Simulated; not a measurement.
# MgPbLi2, PBE: a self-consistent calculation at fixed positions

Program: an electronic-structure code (development build), plane waves with its own PAW datasets. The cell is a slab in vacuum. It was generated, and needn't be a real material.

## Input

Lengths are in Å, energies in eV and positions fractional. Keys for the starting density, mixing and convergence are left out.

```yaml
crystal:
  lattice:
    - [4.705932, 0.0, 0.0]
    - [-2.326415, 4.07817, 0.0]
    - [0.0, 0.0, 19.92818564]
  atoms:
    - { symbol: Mg, position: [0.022686, 0.948825, 0.42653156] }
    - { symbol: Pb, position: [0.694064, 0.293727, 0.52775718] }
    - { symbol: Li, position: [0.372393, 0.609771, 0.4756169] }
    - { symbol: Li, position: [0.021773, 0.940865, 0.57346845] }
kpoints:
  mp_grid: { grid: [5, 5, 1], shift: [0.5, 0.0, 0.0] }
magnetization:
  spin_polarized: false
scf:
  occupations: { method: fermi_dirac }
  lower_state_search: "off"
hamiltonian:
  pseudopotentials: { kind: paw }
  xc: pbe
efield:
  axis: 3
  dipole_correction: true
  amplitude: 0.07
basis:
  ecutwfc: 420
```

## Result

- Free energy: -14238.8873 eV per cell, -3559.7218 eV per atom (its zero depends on the PAW datasets)
- Energy extrapolated to zero smearing: -14238.8495 eV per cell
- Valence electrons: 30
- k-points at the start of the run: 13
- Spin: not polarised

Electrons near each atom are the smooth valence density's integral over a sphere (radii in Å: Mg 1.40, Pb 1.40, Li 1.40). The spheres may overlap, only waves up to 11 Å⁻¹ are summed, and the values aren't ionic charges.

| Atom | Electrons |
|---|---|
| Mg 1 | 8.72 |
| Pb 2 | 12.07 |
| Li 3 | 2.67 |
| Li 4 | 2.53 |

Long-wave Fourier components of the smooth valence density, as the integral over the cell of the density times exp(-iG·r), in electrons:

| h k l | d, Å | Re | Im |
|---|---|---|---|
| 0 0 1 | 19.928 | -28.0 | -1.16 |
| 0 0 2 | 9.964 | 22.5 | 1.74 |
| 0 0 3 | 6.643 | -15.2 | -1.43 |
| 0 0 4 | 4.982 | 7.59 | 0.23 |
| 1 0 0 | 4.088 | 4.99 | 6.23 |
| 0 1 0 | 4.078 | 5.09 | -4.77 |
| 1 -1 0 | 4.065 | 1.14 | -8.07 |
| 1 0 1 | 4.004 | -6.20 | -9.04 |
| 1 0 -1 | 4.004 | -1.93 | -3.25 |
| 0 1 1 | 3.995 | -1.65 | 2.21 |
| 0 1 -1 | 3.995 | -6.74 | 7.54 |
| 0 0 5 | 3.986 | -1.13 | 1.60 |
| 1 -1 1 | 3.983 | -0.27 | 3.80 |
| 1 -1 -1 | 3.983 | -0.56 | 11.1 |

This state isn't known to be the ground state.
